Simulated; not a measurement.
# Lu2Si2O7, r2SCAN: a self-consistent calculation at fixed positions

Program: an electronic-structure code (development build), plane waves with its own PAW datasets. The cell matches entry 8100597 of the Crystallography Open Database, at 1.041 times its volume per atom.

## Input

Lengths are in Å, energies in eV and positions fractional. Keys for the starting density, mixing and convergence are left out.

```yaml
crystal:
  lattice:
    - [3.426248, 4.47662, 0.0]
    - [3.426248, -4.47662, 0.0]
    - [0.991828, 0.0, -4.670196]
  atoms:
    - { symbol: Lu, position: [0.30718, 0.69282, 0.0] }
    - { symbol: Lu, position: [0.69282, 0.30718, 0.0] }
    - { symbol: Si, position: [0.2196, 0.2196, 0.5879] }
    - { symbol: Si, position: [0.7804, 0.7804, 0.4121] }
    - { symbol: O, position: [0.0, 0.0, 0.5] }
    - { symbol: O, position: [0.3832, 0.3832, 0.2844] }
    - { symbol: O, position: [0.6168, 0.6168, 0.7156] }
    - { symbol: O, position: [0.3877, 0.0857, 0.78] }
    - { symbol: O, position: [0.9143, 0.6123, 0.22] }
    - { symbol: O, position: [0.6123, 0.9143, 0.22] }
    - { symbol: O, position: [0.0857, 0.3877, 0.78] }
kpoints:
  mp_grid: { grid: [4, 4, 4], shift: [0.0, 0.0, 0.0] }
magnetization:
  spin_polarized: false
scf:
  occupations: { method: fermi_dirac }
  lower_state_search: "off"
hamiltonian:
  pseudopotentials: { kind: paw }
  xc: r2scan
basis:
  ecutwfc: 500
```

## Result

- Free energy: -34765.6770 eV per cell, -3160.5161 eV per atom (its zero depends on the PAW datasets)
- Energy extrapolated to zero smearing: -34765.6770 eV per cell
- Valence electrons: 100
- k-points at the start of the run: 24
- Spin: not polarised

Electrons near each atom are the smooth valence density's integral over a sphere (radii in Å: Lu 1.40, Si 1.40, O 0.95). The spheres may overlap, only waves up to 11 Å⁻¹ are summed, and the values aren't ionic charges.

| Atom | Electrons |
|---|---|
| Lu 1 | 22.95 |
| Lu 2 | 22.95 |
| Si 3 | 6.89 |
| Si 4 | 6.89 |
| O 5 | 5.99 |
| O 6 | 5.90 |
| O 7 | 5.90 |
| O 8 | 5.87 |
| O 9 | 5.87 |
| O 10 | 5.87 |
| O 11 | 5.87 |

Long-wave Fourier components of the smooth valence density, as its integral over the cell times exp(-iG·r), in electrons:

| h k l | d, Å | Re | Im |
|---|---|---|---|
| 0 1 0 | 5.366 | -15.9 | 0.00 |
| 1 0 0 | 5.366 | -15.9 | 0.00 |
| 0 0 1 | 4.670 | 34.2 | 0.00 |
| 1 -1 0 | 4.477 | -17.5 | 0.00 |
| 0 1 1 | 3.854 | -10.8 | 0.00 |
| 1 0 1 | 3.854 | -10.8 | 0.00 |
| 1 1 0 | 3.352 | 20.7 | 0.00 |
| 0 1 -1 | 3.264 | -21.9 | 0.00 |
| 1 0 -1 | 3.264 | -21.9 | 0.00 |
| 1 -1 1 | 3.232 | -36.7 | 0.00 |
| 1 -1 -1 | 3.232 | -36.7 | 0.00 |
| 1 1 1 | 3.038 | 40.2 | 0.00 |
| 1 -2 0 | 2.726 | 25.4 | 0.00 |
| 2 -1 0 | 2.726 | 25.4 | 0.00 |

This state isn't known to be the ground state.
